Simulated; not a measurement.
# Fe2O2Cl2, a composed functional: a self-consistent calculation at fixed positions

Program: an electronic-structure code (development build), plane waves with its own PAW datasets. The cell is strained, with displaced atoms. It was generated, and needn't be a real material.

## Input

Lengths are in Å, energies in eV and positions fractional. Keys for the starting density, mixing and convergence are left out.

```yaml
crystal:
  lattice:
    - [3.792695, 0.002965, -0.001121]
    - [0.006286, 8.08477, 0.014041]
    - [-0.000986, 0.005828, 3.350955]
  atoms:
    - { symbol: Fe, position: [0.969415, 0.096123, 0.498629], spin: 4.0 }
    - { symbol: Fe, position: [0.498966, 0.909618, 0.002107], spin: 4.0 }
    - { symbol: O, position: [0.998044, 0.900917, 0.023337], spin: 0.0 }
    - { symbol: O, position: [0.49871, 0.071968, 0.481508], spin: 0.0 }
    - { symbol: Cl, position: [0.987692, 0.303548, 0.04087], spin: 0.0 }
    - { symbol: Cl, position: [0.466762, 0.697703, 0.51698], spin: 0.0 }
kpoints:
  mp_grid: { grid: [5, 3, 5], shift: [0, 0, 0] }
magnetization:
  spin_polarized: true
scf:
  occupations: { method: fermi_dirac }
hamiltonian:
  pseudopotentials: { kind: paw }
  xc:
    exchange: pbe
    correlation: pbe
    exx: [{ coeff: 0.309, omega: 1.072 }, { coeff: 0.112 }]
basis:
  ecutwfc: 420
```

## Result

- Free energy: -12254.9151 eV per cell, -2042.4859 eV per atom (its zero depends on the PAW datasets)
- Energy extrapolated to zero smearing: -12254.9149 eV per cell
- Valence electrons: 58
- k-points at the start of the run: 38
- Spin: collinear
- Total spin moment of the cell: about 10.0 μB

Electrons near each atom are the smooth valence density's integral over a sphere (radii in Å: Fe 1.40, O 0.95, Cl 1.28). The spheres may overlap, only waves up to 11 Å⁻¹ are summed, and the values aren't ionic charges. The spin moments are the program's own, from other spheres that don't overlap.

| Atom | Electrons | Spin moment, μB |
|---|---|---|
| Fe 1 | 15.71 | 3.73 |
| Fe 2 | 15.76 | 3.86 |
| O 3 | 5.72 | 0.48 |
| O 4 | 5.80 | 0.40 |
| Cl 5 | 6.25 | 0.22 |
| Cl 6 | 6.25 | 0.25 |

Long-wave Fourier components of the smooth valence density, as its integral over the cell times exp(-iG·r), in electrons:

| h k l | d, Å | Re | Im |
|---|---|---|---|
| 0 1 0 | 8.085 | 30.6 | 0.47 |
| 0 2 0 | 4.042 | 7.06 | 0.51 |
| 1 0 0 | 3.793 | -0.17 | 1.75 |
| 1 1 0 | 3.436 | 1.51 | -13.8 |
| 1 -1 0 | 3.432 | -3.27 | 17.8 |
| 0 0 1 | 3.351 | -0.16 | -2.13 |
| 0 1 1 | 3.099 | -1.28 | 9.23 |
| 0 1 -1 | 3.092 | 0.93 | 11.4 |
| 1 2 0 | 2.768 | -0.67 | -7.42 |
| 1 -2 0 | 2.764 | -3.45 | 9.48 |
| 0 3 0 | 2.695 | 0.67 | 0.10 |
| 0 2 1 | 2.584 | 0.38 | 28.7 |
| 0 2 -1 | 2.575 | -1.24 | 29.1 |
| 1 0 -1 | 2.512 | -7.14 | -0.18 |

This state isn't known to be the ground state.
